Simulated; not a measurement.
# Re4, r2SCAN +U: a self-consistent calculation at fixed positions

Program: an electronic-structure code (development build), plane waves with its own PAW datasets. The cell is disordered. It was generated, and needn't be a real material.

## Input

Lengths are in Å, energies in eV and positions fractional. Keys for the starting density, mixing and convergence are left out.

```yaml
crystal:
  lattice:
    - [4.023952, 0.054933, -0.990112]
    - [-0.184853, 3.409418, -0.520285]
    - [-0.448038, 0.146116, 3.701013]
  atoms:
    - { symbol: Re, position: [0.317921, 0.208385, 0.116031] }
    - { symbol: Re, position: [0.750976, 0.959452, 0.62054] }
    - { symbol: Re, position: [0.265563, 0.656489, 0.671975] }
    - { symbol: Re, position: [0.81106, 0.532645, 0.089315] }
kpoints:
  mp_grid: { grid: [5, 5, 5], shift: [0.0, 0.0, 0.5] }
magnetization:
  spin_polarized: false
scf:
  occupations: { method: fermi_dirac }
  lower_state_search: "off"
hamiltonian:
  pseudopotentials: { kind: paw }
  xc: r2scan
  hubbard:
    projectors: all-electron-ortho-atomic
    sites: [{ species: Re, l: d, u_eff: 1.37 }]
basis:
  ecutwfc: 500
```

## Result

- Free energy: -43506.9619 eV per cell, -10876.7405 eV per atom (its zero depends on the PAW datasets)
- Energy extrapolated to zero smearing: -43506.9180 eV per cell
- Valence electrons: 60
- k-points at the start of the run: 63
- Spin: not polarised

Electrons near each atom are the smooth valence density's integral over a sphere (radii in Å: Re 1.40). The spheres may overlap, only waves up to 11 Å⁻¹ are summed, and the values aren't ionic charges.

| Atom | Electrons |
|---|---|
| Re 1 | 15.15 |
| Re 2 | 15.16 |
| Re 3 | 15.38 |
| Re 4 | 15.30 |

Eigenvalues of the Hubbard occupation matrices (for one spin):

- Re 1 5d: 0.55 0.61 0.62 0.65 0.66
- Re 2 5d: 0.55 0.61 0.62 0.65 0.66
- Re 3 5d: 0.56 0.59 0.62 0.63 0.67
- Re 4 5d: 0.56 0.59 0.62 0.65 0.67

Long-wave Fourier components of the smooth valence density, as its integral over the cell times exp(-iG·r), in electrons:

| h k l | d, Å | Re | Im |
|---|---|---|---|
| 1 0 0 | 3.874 | -1.37 | 0.23 |
| 0 0 1 | 3.468 | 3.83 | 3.59 |
| 0 1 0 | 3.432 | -2.94 | 3.10 |
| 1 0 -1 | 3.213 | -0.27 | -1.32 |
| 1 -1 0 | 2.625 | 0.60 | -0.14 |
| 0 1 -1 | 2.590 | 2.57 | -11.7 |
| 1 1 0 | 2.516 | -6.14 | 5.22 |
| 1 1 -1 | 2.430 | -0.18 | -19.7 |
| 0 1 1 | 2.313 | -15.1 | -3.58 |
| 1 -1 -1 | 2.269 | 16.0 | -7.98 |
| 1 0 1 | 2.221 | 0.76 | -0.87 |
| 2 0 -1 | 2.025 | -2.85 | 8.43 |
| 1 -1 1 | 1.953 | -6.78 | -14.0 |
| 2 0 0 | 1.937 | -14.3 | 7.04 |

This state isn't known to be the ground state.
